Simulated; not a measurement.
# S8CuFeCr4Se, r2SCAN: a self-consistent calculation at fixed positions

Program: an electronic-structure code (development build), plane waves with its own PAW datasets. The cell is a crystal's, with a point defect. It was generated, and needn't be a real material.

## Input

Lengths are in Å, energies in eV and positions fractional. Keys for the starting density, mixing and convergence are left out.

```yaml
crystal:
  lattice:
    - [-0.066861, 5.159119, 5.068642]
    - [5.235282, -0.016099, 5.01788]
    - [5.261444, 5.13452, -0.042262]
  atoms:
    - { symbol: S, position: [0.59517, 0.610556, 0.636681] }
    - { symbol: S, position: [0.164977, 0.610573, 0.626259] }
    - { symbol: S, position: [0.632177, 0.615905, 0.132192] }
    - { symbol: S, position: [0.628533, 0.132071, 0.622054] }
    - { symbol: S, position: [0.138615, 0.101238, 0.14903] }
    - { symbol: S, position: [0.576274, 0.149508, 0.141464] }
    - { symbol: S, position: [0.130684, 0.148656, 0.630844] }
    - { symbol: S, position: [0.114085, 0.600115, 0.13771] }
    - { symbol: Cu, position: [0.774152, 0.804811, 0.695906] }
    - { symbol: Fe, position: [0.026421, 0.995512, 0.025744] }
    - { symbol: Cr, position: [0.359551, 0.384692, 0.382616] }
    - { symbol: Cr, position: [0.88698, 0.418456, 0.350439] }
    - { symbol: Cr, position: [0.357289, 0.387984, 0.887257] }
    - { symbol: Cr, position: [0.392064, 0.878395, 0.381226] }
    - { symbol: Se, position: [0.858861, 0.744264, 0.346365] }
kpoints:
  mp_grid: { grid: [3, 3, 3], shift: [0.0, 0.0, 0.5] }
magnetization:
  spin_polarized: false
scf:
  occupations: { method: fermi_dirac, width: 0.0763 }
  lower_state_search: "off"
hamiltonian:
  pseudopotentials: { kind: paw }
  xc: r2scan
total_charge: -1
basis:
  ecutwfc: 500
```

## Result

- Free energy: -37359.5177 eV per cell, -2490.6345 eV per atom (its zero depends on the PAW datasets)
- Energy extrapolated to zero smearing: -37359.2928 eV per cell
- Valence electrons: 156
- k-points at the start of the run: 14
- Spin: not polarised

Electrons near each atom are the smooth valence density's integral over a sphere (radii in Å: S 1.32, Cu 1.40, Fe 1.40, Cr 1.40, Se 1.40). The spheres may overlap, only waves up to 11 Å⁻¹ are summed, and the values aren't ionic charges.

| Atom | Electrons |
|---|---|
| S 1 | 5.61 |
| S 2 | 5.43 |
| S 3 | 5.29 |
| S 4 | 5.55 |
| S 5 | 5.54 |
| S 6 | 5.40 |
| S 7 | 5.34 |
| S 8 | 6.09 |
| Cu 9 | 18.88 |
| Fe 10 | 16.04 |
| Cr 11 | 13.17 |
| Cr 12 | 13.66 |
| Cr 13 | 13.32 |
| Cr 14 | 13.22 |
| Se 15 | 15.97 |

Long-wave Fourier components of the smooth valence density, as its integral over the cell times exp(-iG·r), in electrons:

| h k l | d, Å | Re | Im |
|---|---|---|---|
| 1 0 0 | 6.018 | 7.62 | 4.52 |
| 0 0 1 | 5.981 | -16.8 | -17.0 |
| 0 1 0 | 5.940 | -2.65 | 15.3 |
| 1 1 1 | 5.916 | 8.82 | 4.96 |
| 0 1 1 | 5.281 | 8.37 | -9.08 |
| 1 0 1 | 5.155 | 3.16 | -21.0 |
| 1 1 0 | 5.064 | -18.3 | 15.2 |
| 1 -1 0 | 3.703 | 37.2 | -5.54 |
| 1 0 -1 | 3.688 | 14.8 | -4.34 |
| 1 1 2 | 3.675 | 23.3 | -14.2 |
| 1 2 1 | 3.623 | 20.7 | -6.80 |
| 2 1 1 | 3.615 | 31.0 | -0.68 |
| 0 1 -1 | 3.610 | 13.7 | -18.1 |
| 1 -1 -1 | 3.188 | 27.9 | -19.5 |

This state isn't known to be the ground state.
